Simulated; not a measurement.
# Si4Ce2Li2, PBE: a self-consistent calculation at fixed positions

Program: an electronic-structure code (development build), plane waves with its own PAW datasets. The cell is a known structure type with other elements put in, at an estimated volume. It was generated, and needn't be a real material.

## Input

Lengths are in Å, energies in eV and positions fractional. Keys for the starting density, mixing and convergence are left out.

```yaml
crystal:
  lattice:
    - [4.04918011, 0.0, 0.0]
    - [2.02459006, -8.22953767, 0.0]
    - [0.0, 0.0, -4.12114528]
  atoms:
    - { symbol: Si, position: [0.459, 0.082, 0.75] }
    - { symbol: Si, position: [0.541, 0.918, 0.25] }
    - { symbol: Ce, position: [0.099, 0.802, 0.75] }
    - { symbol: Ce, position: [0.901, 0.198, 0.25] }
    - { symbol: Si, position: [0.754, 0.492, 0.75] }
    - { symbol: Si, position: [0.246, 0.508, 0.25] }
    - { symbol: Li, position: [0.316, 0.368, 0.75] }
    - { symbol: Li, position: [0.684, 0.632, 0.25] }
kpoints:
  mp_grid: { grid: [5, 3, 5], shift: [0.5, 0.0, 0.0] }
magnetization:
  spin_polarized: true
scf:
  occupations: { method: fermi_dirac, width: 0.137 }
hamiltonian:
  pseudopotentials: { kind: paw }
  xc: pbe
basis:
  ecutwfc: 420
```

## Result

- Free energy: -16107.5345 eV per cell, -2013.4418 eV per atom (its zero depends on the PAW datasets)
- Energy extrapolated to zero smearing: -16107.2336 eV per cell
- Valence electrons: 46
- k-points at the start of the run: 24
- Spin: collinear, with every site's spin moment under 0.01 μB

Electrons near each atom are the smooth valence density's integral over a sphere (radii in Å: Si 1.40, Ce 1.40, Li 1.40). The spheres may overlap, only waves up to 11 Å⁻¹ are summed, and the values aren't ionic charges.

| Atom | Electrons |
|---|---|
| Si 1 | 3.49 |
| Si 2 | 3.49 |
| Ce 3 | 9.38 |
| Ce 4 | 9.38 |
| Si 5 | 3.31 |
| Si 6 | 3.31 |
| Li 7 | 3.65 |
| Li 8 | 3.65 |

Long-wave Fourier components of the smooth valence density, as the integral over the cell of the density times exp(-iG·r), in electrons:

| h k l | d, Å | Re | Im |
|---|---|---|---|
| 0 1 0 | 8.229 | 2.07 | 0.00 |
| 0 2 0 | 4.115 | -5.28 | 0.00 |
| 1 0 0 | 3.932 | 5.37 | 0.00 |
| 1 1 0 | 3.932 | 5.38 | 0.00 |
| 0 1 1 | 3.685 | -6.51 | 0.00 |
| 0 1 -1 | 3.685 | 6.51 | 0.00 |
| 1 -1 0 | 3.258 | -1.31 | 0.00 |
| 1 2 0 | 3.258 | -1.31 | 0.00 |
| 0 2 1 | 2.912 | -7.41 | 0.00 |
| 0 2 -1 | 2.912 | 7.41 | 0.00 |
| 1 0 1 | 2.845 | 6.75 | 0.00 |
| 1 0 -1 | 2.845 | -6.75 | 0.00 |
| 1 1 1 | 2.845 | -6.75 | 0.00 |
| 1 1 -1 | 2.845 | 6.75 | 0.00 |

This state isn't known to be the ground state. An open f shell has many self-consistent states, and a run often ends in a higher one.
